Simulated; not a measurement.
# Li2CuO2, r2SCAN: a self-consistent calculation at fixed positions

Program: an electronic-structure code (development build), plane waves with its own PAW datasets. The cell is a slab in vacuum. It was generated, and needn't be a real material.

## Input

Lengths are in Å, energies in eV and positions fractional. Keys for the starting density, mixing and convergence are left out.

```yaml
crystal:
  lattice:
    - [3.680312, 0.0, 0.0]
    - [1.844214, 4.930141, 0.0]
    - [0.0, 0.0, 19.03505229]
  atoms:
    - { symbol: Li, position: [0.758858, 0.506156, 0.48814166] }
    - { symbol: Li, position: [0.137562, 0.718426, 0.55345539] }
    - { symbol: Cu, position: [0.486071, 0.021036, 0.44654461] }
    - { symbol: O, position: [0.314609, 0.368242, 0.49950025] }
    - { symbol: O, position: [0.574707, 0.851547, 0.54118046] }
kpoints:
  mp_grid: { grid: [5, 4, 1], shift: [0.5, 0.0, 0.0] }
magnetization:
  spin_polarized: true
scf:
  occupations: { method: fermi_dirac }
hamiltonian:
  pseudopotentials: { kind: paw }
  xc: r2scan
efield:
  axis: 3
  dipole_correction: true
  amplitude: -0.271
basis:
  ecutwfc: 500
```

## Result

- Free energy: -8176.8487 eV per cell, -1635.3697 eV per atom (its zero depends on the PAW datasets)
- Energy extrapolated to zero smearing: -8176.8470 eV per cell
- Valence electrons: 37
- k-points at the start of the run: 11
- Spin: collinear
- Total spin moment of the cell: about 1.0 μB

Electrons near each atom are the smooth valence density's integral over a sphere (radii in Å: Li 1.40, Cu 1.40, O 0.95). The spheres may overlap, only waves up to 11 Å⁻¹ are summed, and the values aren't ionic charges. The spin moments are the program's own, from other spheres that don't overlap.

| Atom | Electrons | Spin moment, μB |
|---|---|---|
| Li 1 | 3.38 | 0.00 |
| Li 2 | 3.24 | 0.00 |
| Cu 3 | 18.32 | 0.29 |
| O 4 | 5.53 | 0.34 |
| O 5 | 5.54 | 0.33 |

Long-wave Fourier components of the smooth valence density, as its integral over the cell times exp(-iG·r), in electrons:

| h k l | d, Å | Re | Im |
|---|---|---|---|
| 0 0 1 | 19.035 | -35.3 | -3.86 |
| 0 0 2 | 9.518 | 30.5 | 7.11 |
| 0 0 3 | 6.345 | -23.3 | -9.26 |
| 0 1 0 | 4.930 | 13.5 | 0.42 |
| 0 1 1 | 4.773 | -15.0 | -4.79 |
| 0 1 -1 | 4.773 | -9.86 | 4.24 |
| 0 0 4 | 4.759 | 15.0 | 10.1 |
| 0 1 2 | 4.378 | 14.2 | 8.22 |
| 0 1 -2 | 4.378 | 4.56 | -8.48 |
| 0 1 3 | 3.893 | -11.2 | -10.2 |
| 0 1 -3 | 3.893 | 1.59 | 11.7 |
| 0 0 5 | 3.807 | -6.67 | -9.58 |
| 1 1 0 | 3.449 | -20.6 | 2.56 |
| 1 0 0 | 3.447 | -20.2 | -3.16 |

This state isn't known to be the ground state.
